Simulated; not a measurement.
# P2Ce6In, r2SCAN: a self-consistent calculation at fixed positions

Program: an electronic-structure code (development build), plane waves with its own PAW datasets. The cell is a crystal's, with a point defect. It was generated, and needn't be a real material.

## Input

Lengths are in Å, energies in eV and positions fractional. Keys for the starting density, mixing and convergence are left out.

```yaml
crystal:
  lattice:
    - [10.709497, -0.186271, 0.021121]
    - [-0.093135, 5.45787, 0.000136]
    - [0.01056, 0.000136, 5.427962]
  atoms:
    - { symbol: P, position: [0.241592, 0.48234, 0.497542] }
    - { symbol: P, position: [0.750079, 0.491615, 0.505016] }
    - { symbol: Ce, position: [0.245662, 0.51225, 0.007038] }
    - { symbol: Ce, position: [0.750335, 0.490583, 0.007872] }
    - { symbol: Ce, position: [0.003318, 0.491383, 0.497246] }
    - { symbol: Ce, position: [0.501305, 0.489098, 0.502077] }
    - { symbol: Ce, position: [0.249635, 0.999016, 0.508447] }
    - { symbol: Ce, position: [0.754533, 0.994538, 0.49636] }
    - { symbol: In, position: [0.50148, 0.992631, 0.986107] }
kpoints:
  mp_grid: { grid: [2, 4, 4], shift: [0.0, 0.0, 0.5] }
magnetization:
  spin_polarized: false
scf:
  occupations: { method: fermi_dirac }
  lower_state_search: standard
hamiltonian:
  pseudopotentials: { kind: paw }
  xc: r2scan
basis:
  ecutwfc: 500
```

## Result

- Free energy: -46671.2380 eV per cell, -5185.6931 eV per atom (its zero depends on the PAW datasets)
- Energy extrapolated to zero smearing: -46670.6968 eV per cell
- Valence electrons: 95
- k-points at the start of the run: 16
- Spin: not polarised

Electrons near each atom are the smooth valence density's integral over a sphere (radii in Å: P 1.39, Ce 1.40, In 1.40). The spheres may overlap, only waves up to 11 Å⁻¹ are summed, and the values aren't ionic charges.

| Atom | Electrons |
|---|---|
| P 1 | 5.07 |
| P 2 | 5.03 |
| Ce 3 | 9.33 |
| Ce 4 | 9.33 |
| Ce 5 | 9.41 |
| Ce 6 | 9.32 |
| Ce 7 | 9.33 |
| Ce 8 | 9.33 |
| In 9 | 11.33 |

Long-wave Fourier components of the smooth valence density, as its integral over the cell times exp(-iG·r), in electrons:

| h k l | d, Å | Re | Im |
|---|---|---|---|
| 1 0 0 | 10.705 | -11.5 | -0.02 |
| 0 1 0 | 5.455 | -14.0 | -0.69 |
| 0 0 1 | 5.428 | -14.1 | 0.41 |
| 2 0 0 | 5.352 | -13.8 | -1.10 |
| 1 -1 0 | 4.930 | -11.2 | 0.52 |
| 1 0 1 | 4.849 | -10.0 | -0.98 |
| 1 0 -1 | 4.833 | -10.9 | 1.36 |
| 1 1 0 | 4.794 | -9.77 | -0.21 |
| 2 -1 0 | 3.888 | 2.33 | 1.42 |
| 0 1 1 | 3.848 | 2.30 | 3.11 |
| 0 1 -1 | 3.848 | 2.37 | -0.04 |
| 2 0 1 | 3.819 | 2.32 | 1.00 |
| 2 0 -1 | 3.804 | 2.35 | -1.26 |
| 2 1 0 | 3.756 | 2.36 | 0.90 |

This state isn't known to be the ground state.
